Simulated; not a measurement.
# Pt2Nb, HSE06: a self-consistent calculation at fixed positions

Program: an electronic-structure code (development build), plane waves with its own PAW datasets. The cell is strained, with displaced atoms. It was generated, and needn't be a real material.

## Input

Lengths are in Å, energies in eV and positions fractional. Keys for the starting density, mixing and convergence are left out.

```yaml
crystal:
  lattice:
    - [0.006448, 0.007817, 3.907276]
    - [2.776345, -0.00407, 0.004571]
    - [1.378803, 4.162168, -1.942984]
  atoms:
    - { symbol: Pt, position: [0.370287, 0.585517, 0.671975] }
    - { symbol: Pt, position: [0.641451, 0.293028, 0.321876] }
    - { symbol: Nb, position: [0.008976, 0.966795, 0.974197] }
kpoints:
  mp_grid: { grid: [3, 5, 3], shift: [0, 0, 0] }
magnetization:
  spin_polarized: false
scf:
  occupations: { method: fermi_dirac }
hamiltonian:
  pseudopotentials: { kind: paw }
  xc: hse06
basis:
  ecutwfc: 420
```

## Result

The hybrid ran on the mesh above. Its free energy and density were then corrected to a 5×7×4 mesh, by adding the change that a PBE run showed between the two meshes.

- Free energy: -29606.7528 eV per cell, -9868.9176 eV per atom (its zero depends on the PAW datasets)
- Valence electrons: 49
- k-points at the start of the run: 23
- Spin: not polarised

Electrons near each atom are the smooth valence density's integral over a sphere (radii in Å: Pt 1.40, Nb 1.40). The spheres may overlap, only waves up to 11 Å⁻¹ are summed, and the values aren't ionic charges.

| Atom | Electrons |
|---|---|
| Pt 1 | 17.37 |
| Pt 2 | 17.33 |
| Nb 3 | 11.55 |

Long-wave Fourier components of the smooth valence density, as the integral over the cell of the density times exp(-iG·r), in electrons:

| h k l | d, Å | Re | Im |
|---|---|---|---|
| 0 0 1 | 4.168 | -3.51 | 1.22 |
| 1 0 0 | 3.543 | -8.44 | 0.16 |
| 1 0 -1 | 3.532 | -1.48 | -1.22 |
| 0 1 0 | 2.636 | -5.14 | -3.14 |
| 0 1 1 | 2.632 | -2.28 | -1.15 |
| 1 0 1 | 2.269 | 19.6 | 0.22 |
| 1 1 0 | 2.267 | 19.1 | 5.94 |
| 1 0 -2 | 2.260 | 19.6 | -2.86 |
| 1 -1 -1 | 2.260 | 17.6 | -8.19 |
| 0 0 2 | 2.084 | -4.31 | 1.00 |
| 1 1 -1 | 1.991 | -2.53 | -2.12 |
| 1 1 1 | 1.991 | -1.20 | -0.64 |
| 1 -1 0 | 1.990 | 1.19 | 0.08 |
| 1 -1 -2 | 1.983 | -4.63 | 1.74 |

This state isn't known to be the ground state.
